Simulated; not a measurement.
# Sc4F8, r2SCAN: a self-consistent calculation at fixed positions

Program: an electronic-structure code (development build), plane waves with its own PAW datasets. The cell is a known structure type with other elements put in, then strained and with its atoms displaced. It was generated, and needn't be a real material.

## Input

Lengths are in Å, energies in eV and positions fractional. Keys for the starting density, mixing and convergence are left out.

```yaml
crystal:
  lattice:
    - [-0.056691, 3.311227, 0.05831]
    - [3.479283, -0.056691, 0.037186]
    - [1.574959, 1.413487, -13.323427]
  atoms:
    - { symbol: Sc, position: [0.423513, 0.194815, 0.600523] }
    - { symbol: Sc, position: [0.187603, 0.453308, 0.104097] }
    - { symbol: Sc, position: [0.537131, 0.724979, 0.410076] }
    - { symbol: Sc, position: [0.764586, 0.540438, 0.906321] }
    - { symbol: F, position: [0.337456, 0.975443, 0.925065] }
    - { symbol: F, position: [0.06296, 0.329043, 0.44175] }
    - { symbol: F, position: [0.610805, 0.032382, 0.068532] }
    - { symbol: F, position: [0.94367, 0.719777, 0.569569] }
    - { symbol: F, position: [0.708413, 0.431702, 0.239617] }
    - { symbol: F, position: [0.454501, 0.582289, 0.73916] }
    - { symbol: F, position: [0.844391, 0.146915, 0.743312] }
    - { symbol: F, position: [0.107652, 0.88145, 0.249444] }
kpoints:
  mp_grid: { grid: [6, 5, 2], shift: [0.0, 0.0, 0.0] }
magnetization:
  spin_polarized: false
scf:
  occupations: { method: fermi_dirac }
  lower_state_search: "off"
hamiltonian:
  pseudopotentials: { kind: paw }
  xc: r2scan
basis:
  ecutwfc: 500
```

## Result

- Free energy: -15049.1859 eV per cell, -1254.0988 eV per atom (its zero depends on the PAW datasets)
- Energy extrapolated to zero smearing: -15049.0493 eV per cell
- Valence electrons: 100
- k-points at the start of the run: 32
- Spin: not polarised

Electrons near each atom are the smooth valence density's integral over a sphere (radii in Å: Sc 1.40, F 0.96). The spheres may overlap, only waves up to 11 Å⁻¹ are summed, and the values aren't ionic charges.

| Atom | Electrons |
|---|---|
| Sc 1 | 9.27 |
| Sc 2 | 9.34 |
| Sc 3 | 9.44 |
| Sc 4 | 9.33 |
| F 5 | 6.74 |
| F 6 | 6.76 |
| F 7 | 6.74 |
| F 8 | 6.72 |
| F 9 | 6.69 |
| F 10 | 6.68 |
| F 11 | 6.68 |
| F 12 | 6.68 |

Long-wave Fourier components of the smooth valence density, as its integral over the cell times exp(-iG·r), in electrons:

| h k l | d, Å | Re | Im |
|---|---|---|---|
| 0 0 1 | 13.363 | -0.82 | 0.73 |
| 0 0 2 | 6.681 | 3.33 | -3.60 |
| 0 0 3 | 4.454 | -1.96 | 0.80 |
| 0 1 0 | 3.458 | -7.34 | 0.10 |
| 0 1 1 | 3.439 | 5.18 | 1.05 |
| 0 0 4 | 3.341 | 0.05 | 6.89 |
| 1 0 0 | 3.297 | -5.61 | 2.52 |
| 1 0 1 | 3.270 | -7.04 | -4.34 |
| 0 1 -1 | 3.263 | -1.32 | -3.84 |
| 0 1 2 | 3.216 | -6.95 | -1.68 |
| 1 0 -1 | 3.137 | 0.37 | 6.72 |
| 1 0 2 | 3.067 | -6.99 | -6.22 |
| 0 1 -2 | 2.944 | 11.2 | 3.16 |
| 0 1 3 | 2.886 | 1.69 | 4.92 |

This state isn't known to be the ground state.
